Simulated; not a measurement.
# Au2As4Pr2, PBE: a self-consistent calculation at fixed positions

Program: an electronic-structure code (development build), plane waves with its own PAW datasets. The cell is a known structure type with other elements put in, then strained and with its atoms displaced. It was generated, and needn't be a real material.

## Input

Lengths are in Å, energies in eV and positions fractional. Keys for the starting density, mixing and convergence are left out.

```yaml
crystal:
  lattice:
    - [3.811377, 0.04055, -0.033007]
    - [0.04055, 4.0243, -0.052729]
    - [-0.085204, -0.136114, 10.0339]
  atoms:
    - { symbol: Au, position: [0.72706, 0.235429, 0.993894] }
    - { symbol: Au, position: [0.256385, 0.712973, 0.993005] }
    - { symbol: As, position: [0.26351, 0.19852, 0.189197] }
    - { symbol: As, position: [0.822392, 0.740922, 0.840689] }
    - { symbol: Pr, position: [0.208769, 0.278696, 0.735655] }
    - { symbol: Pr, position: [0.704526, 0.768743, 0.264121] }
    - { symbol: As, position: [0.711627, 0.249215, 0.492569] }
    - { symbol: As, position: [0.264219, 0.751165, 0.486735] }
kpoints:
  mp_grid: { grid: [5, 5, 2], shift: [0.0, 0.5, 0.0] }
magnetization:
  spin_polarized: false
scf:
  occupations: { method: fermi_dirac }
  lower_state_search: "off"
hamiltonian:
  pseudopotentials: { kind: paw }
  xc: pbe
basis:
  ecutwfc: 420
```

## Result

- Free energy: -59594.8391 eV per cell, -7449.3549 eV per atom (its zero depends on the PAW datasets)
- Energy extrapolated to zero smearing: -59594.4581 eV per cell
- Valence electrons: 124
- k-points at the start of the run: 26
- Spin: not polarised

Electrons near each atom are the smooth valence density's integral over a sphere (radii in Å: Au 1.40, As 1.40, Pr 1.40). The spheres may overlap, only waves up to 11 Å⁻¹ are summed, and the values aren't ionic charges.

| Atom | Electrons |
|---|---|
| Au 1 | 18.15 |
| Au 2 | 18.28 |
| As 3 | 14.35 |
| As 4 | 14.77 |
| Pr 5 | 10.60 |
| Pr 6 | 10.69 |
| As 7 | 14.08 |
| As 8 | 14.09 |

Long-wave Fourier components of the smooth valence density, as its integral over the cell times exp(-iG·r), in electrons:

| h k l | d, Å | Re | Im |
|---|---|---|---|
| 0 0 1 | 10.030 | 18.4 | -1.64 |
| 0 0 2 | 5.015 | 23.8 | 8.66 |
| 0 1 0 | 4.023 | 0.74 | 0.36 |
| 1 0 0 | 3.810 | -2.43 | -1.59 |
| 0 1 -1 | 3.768 | 3.79 | 8.08 |
| 0 1 1 | 3.700 | -5.94 | -4.45 |
| 1 0 -1 | 3.582 | 9.22 | -7.60 |
| 1 0 1 | 3.542 | -2.28 | 10.3 |
| 0 0 3 | 3.343 | -12.7 | 5.01 |
| 0 1 -2 | 3.179 | 15.9 | 5.00 |
| 0 1 2 | 3.098 | -22.2 | -0.39 |
| 1 0 -2 | 3.059 | 9.77 | -0.31 |
| 1 0 2 | 3.010 | -22.7 | 6.80 |
| 1 1 0 | 2.795 | 12.2 | 6.32 |

This state isn't known to be the ground state.
